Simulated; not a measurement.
# C2BH7, r2SCAN: a self-consistent calculation at fixed positions

Program: an electronic-structure code (development build), plane waves with its own PAW datasets. The system is an isolated atom, molecule or cluster in a periodic box.

## Input

Lengths are in Å, energies in eV and positions fractional. Keys for the starting density, mixing and convergence are left out.

```yaml
crystal:
  lattice:
    - [14.394313, 0.0, 0.0]
    - [0.0, 15.205389, 0.0]
    - [0.0, 0.0, 13.582161]
  atoms:
    - { symbol: C, position: [0.554094028, 0.422178368, 0.463864948] }
    - { symbol: B, position: [0.539109893, 0.51066035, 0.5322798] }
    - { symbol: C, position: [0.447250247, 0.567162445, 0.521148728] }
    - { symbol: H, position: [0.489652033, 0.41350602, 0.419694943] }
    - { symbol: H, position: [0.566766892, 0.369151023, 0.50353506] }
    - { symbol: H, position: [0.610048409, 0.43345066, 0.413268926] }
    - { symbol: H, position: [0.596067864, 0.529236119, 0.586731074] }
    - { symbol: H, position: [0.389951591, 0.537202879, 0.561148081] }
    - { symbol: H, position: [0.427715809, 0.576743847, 0.444493842] }
    - { symbol: H, position: [0.458250434, 0.630848977, 0.553944663] }
kpoints:
  mp_grid: { grid: [1, 1, 1], shift: [0.0, 0.0, 0.0] }
magnetization:
  spin_polarized: false
scf:
  occupations: { method: fermi_dirac }
  lower_state_search: "off"
hamiltonian:
  pseudopotentials: { kind: paw }
  xc: r2scan
basis:
  ecutwfc: 500
```

## Result

- Free energy: -772.3692 eV per cell, -77.2369 eV per atom (its zero depends on the PAW datasets)
- Energy extrapolated to zero smearing: -772.3692 eV per cell
- Valence electrons: 18
- k-points at the start of the run: 1
- Spin: not polarised

Electrons near each atom are the smooth valence density's integral over a sphere (radii in Å: C 1.06, B 1.15, H 0.66). The spheres may overlap, only waves up to 11 Å⁻¹ are summed, and the values aren't ionic charges.

| Atom | Electrons |
|---|---|
| C 1 | 4.66 |
| B 2 | 3.34 |
| C 3 | 4.62 |
| H 4 | 0.85 |
| H 5 | 1.01 |
| H 6 | 0.89 |
| H 7 | 0.85 |
| H 8 | 0.86 |
| H 9 | 0.87 |
| H 10 | 0.89 |

Long-wave Fourier components of the smooth valence density, as its integral over the cell times exp(-iG·r), in electrons:

| h k l | d, Å | Re | Im |
|---|---|---|---|
| 0 1 0 | 15.205 | -15.8 | -0.09 |
| 1 0 0 | 14.394 | -16.2 | 0.97 |
| 0 0 1 | 13.582 | -16.8 | 0.13 |
| 1 1 0 | 10.453 | 16.2 | -0.79 |
| 1 -1 0 | 10.453 | 12.2 | -0.95 |
| 0 1 1 | 10.130 | 13.3 | -0.16 |
| 0 1 -1 | 10.130 | 16.1 | 0.26 |
| 1 0 1 | 9.879 | 15.6 | -0.89 |
| 1 0 -1 | 9.879 | 14.7 | -0.73 |
| 1 1 1 | 8.284 | -14.3 | 0.63 |
| 1 1 -1 | 8.284 | -16.0 | 0.72 |
| 1 -1 1 | 8.284 | -12.9 | 1.11 |
| 1 -1 -1 | 8.284 | -9.77 | 0.43 |
| 0 2 0 | 7.603 | 10.3 | -0.05 |

This state isn't known to be the ground state.
